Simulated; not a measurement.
# C2PtRb2, a composed functional: a self-consistent calculation at fixed positions

Program: an electronic-structure code (development build), plane waves with its own PAW datasets. The cell is strained, with displaced atoms. It was generated, and needn't be a real material.

## Input

Lengths are in Å, energies in eV and positions fractional. Keys for the starting density, mixing and convergence are left out.

```yaml
crystal:
  lattice:
    - [5.429757, 0.012323, 0.054403]
    - [-2.704206, 4.650299, -0.065908]
    - [0.05294, -0.043494, 5.077632]
  atoms:
    - { symbol: C, position: [0.974729, 0.993346, 0.383475] }
    - { symbol: C, position: [0.013872, 0.999867, 0.61008] }
    - { symbol: Pt, position: [0.00867, 0.01344, 0.007754] }
    - { symbol: Rb, position: [0.357433, 0.678639, 0.287007] }
    - { symbol: Rb, position: [0.670439, 0.31407, 0.707308] }
kpoints:
  mp_grid: { grid: [4, 4, 4], shift: [0.5, 0.0, 0.0] }
magnetization:
  spin_polarized: false
scf:
  occupations: { method: fermi_dirac }
  lower_state_search: "off"
hamiltonian:
  pseudopotentials: { kind: paw }
  xc:
    exchange: { pbe: { weight: 1.0, kappa: 0.488, mu: 0.2144 } }
    correlation: lyp
basis:
  ecutwfc: 420
```

## Result

- Free energy: -19497.2804 eV per cell, -3899.4561 eV per atom (its zero depends on the PAW datasets)
- Energy extrapolated to zero smearing: -19497.2800 eV per cell
- Valence electrons: 44
- k-points at the start of the run: 32
- Spin: not polarised

Electrons near each atom are the smooth valence density's integral over a sphere (radii in Å: C 1.06, Pt 1.40, Rb 1.40). The spheres may overlap, only waves up to 11 Å⁻¹ are summed, and the values aren't ionic charges.

| Atom | Electrons |
|---|---|
| C 1 | 4.67 |
| C 2 | 4.56 |
| Pt 3 | 17.30 |
| Rb 4 | 7.46 |
| Rb 5 | 7.46 |

Long-wave Fourier components of the smooth valence density, as its integral over the cell times exp(-iG·r), in electrons:

| h k l | d, Å | Re | Im |
|---|---|---|---|
| 0 0 1 | 5.076 | 6.70 | -0.89 |
| 1 0 0 | 4.700 | 14.3 | 0.04 |
| 1 -1 0 | 4.680 | 14.6 | 1.26 |
| 0 1 0 | 4.656 | 16.0 | -1.21 |
| 1 -1 1 | 3.487 | 18.0 | -1.22 |
| 1 0 1 | 3.465 | 1.94 | -1.02 |
| 0 1 -1 | 3.461 | 0.34 | -0.48 |
| 1 0 -1 | 3.433 | 16.8 | -1.10 |
| 0 1 1 | 3.403 | 17.5 | -1.40 |
| 1 -1 -1 | 3.397 | 1.00 | 1.83 |
| 2 -1 0 | 2.714 | 20.8 | -1.44 |
| 1 1 0 | 2.700 | 20.7 | -1.56 |
| 1 -2 0 | 2.689 | 20.6 | 0.15 |
| 0 0 2 | 2.538 | 4.11 | -1.09 |

This state isn't known to be the ground state.
